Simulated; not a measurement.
# RuK3F6, PBE: a self-consistent calculation at fixed positions

Program: an electronic-structure code (development build), plane waves with its own PAW datasets. The cell is a known structure type with other elements put in, then strained and with its atoms displaced. It was generated, and needn't be a real material.

## Input

Lengths are in Å, energies in eV and positions fractional. Keys for the starting density, mixing and convergence are left out.

```yaml
crystal:
  lattice:
    - [0.049464, 4.350226, 4.372895]
    - [4.351835, 0.040266, 4.382092]
    - [4.396932, 4.404521, -0.00483]
  atoms:
    - { symbol: Ru, position: [0.999732, 0.996024, 0.004845] }
    - { symbol: K, position: [0.247017, 0.258897, 0.24511] }
    - { symbol: K, position: [0.742167, 0.758904, 0.744088] }
    - { symbol: K, position: [0.492451, 0.500521, 0.497964] }
    - { symbol: F, position: [0.793385, 0.20372, 0.203229] }
    - { symbol: F, position: [0.202779, 0.796829, 0.202833] }
    - { symbol: F, position: [0.19899, 0.789259, 0.80348] }
    - { symbol: F, position: [0.809091, 0.197453, 0.784879] }
    - { symbol: F, position: [0.211515, 0.191096, 0.799849] }
    - { symbol: F, position: [0.809238, 0.789758, 0.201323] }
kpoints:
  mp_grid: { grid: [4, 4, 4], shift: [0.0, 0.5, 0.0] }
magnetization:
  spin_polarized: false
scf:
  occupations: { method: fermi_dirac }
  lower_state_search: "off"
hamiltonian:
  pseudopotentials: { kind: paw }
  xc: pbe
basis:
  ecutwfc: 420
```

## Result

- Free energy: -15344.1409 eV per cell, -1534.4141 eV per atom (its zero depends on the PAW datasets)
- Energy extrapolated to zero smearing: -15344.0164 eV per cell
- Valence electrons: 85
- k-points at the start of the run: 32
- Spin: not polarised

Electrons near each atom are the smooth valence density's integral over a sphere (radii in Å: Ru 1.40, K 1.40, F 0.96). The spheres may overlap, only waves up to 11 Å⁻¹ are summed, and the values aren't ionic charges.

| Atom | Electrons |
|---|---|
| Ru 1 | 18.30 |
| K 2 | 7.79 |
| K 3 | 7.79 |
| K 4 | 7.89 |
| F 5 | 6.86 |
| F 6 | 6.87 |
| F 7 | 6.85 |
| F 8 | 6.83 |
| F 9 | 6.84 |
| F 10 | 6.88 |

Long-wave Fourier components of the smooth valence density, as its integral over the cell times exp(-iG·r), in electrons:

| h k l | d, Å | Re | Im |
|---|---|---|---|
| 0 0 1 | 5.077 | 17.3 | -0.43 |
| 1 1 1 | 5.070 | 17.5 | -0.31 |
| 0 1 0 | 5.007 | 17.4 | 0.71 |
| 1 0 0 | 4.993 | 17.7 | -0.64 |
| 1 1 0 | 4.380 | 20.8 | 1.29 |
| 1 0 1 | 4.356 | 20.6 | -1.69 |
| 0 1 1 | 4.349 | 20.5 | 1.71 |
| 1 1 2 | 3.112 | 17.8 | -0.23 |
| 0 1 -1 | 3.094 | 17.9 | -0.39 |
| 1 2 1 | 3.088 | 17.9 | -0.48 |
| 1 0 -1 | 3.084 | 18.1 | -0.20 |
| 2 1 1 | 3.084 | 18.1 | 2.40 |
| 1 -1 0 | 3.045 | 17.7 | 0.05 |
| 1 0 2 | 2.646 | 3.06 | -1.41 |

This state isn't known to be the ground state.
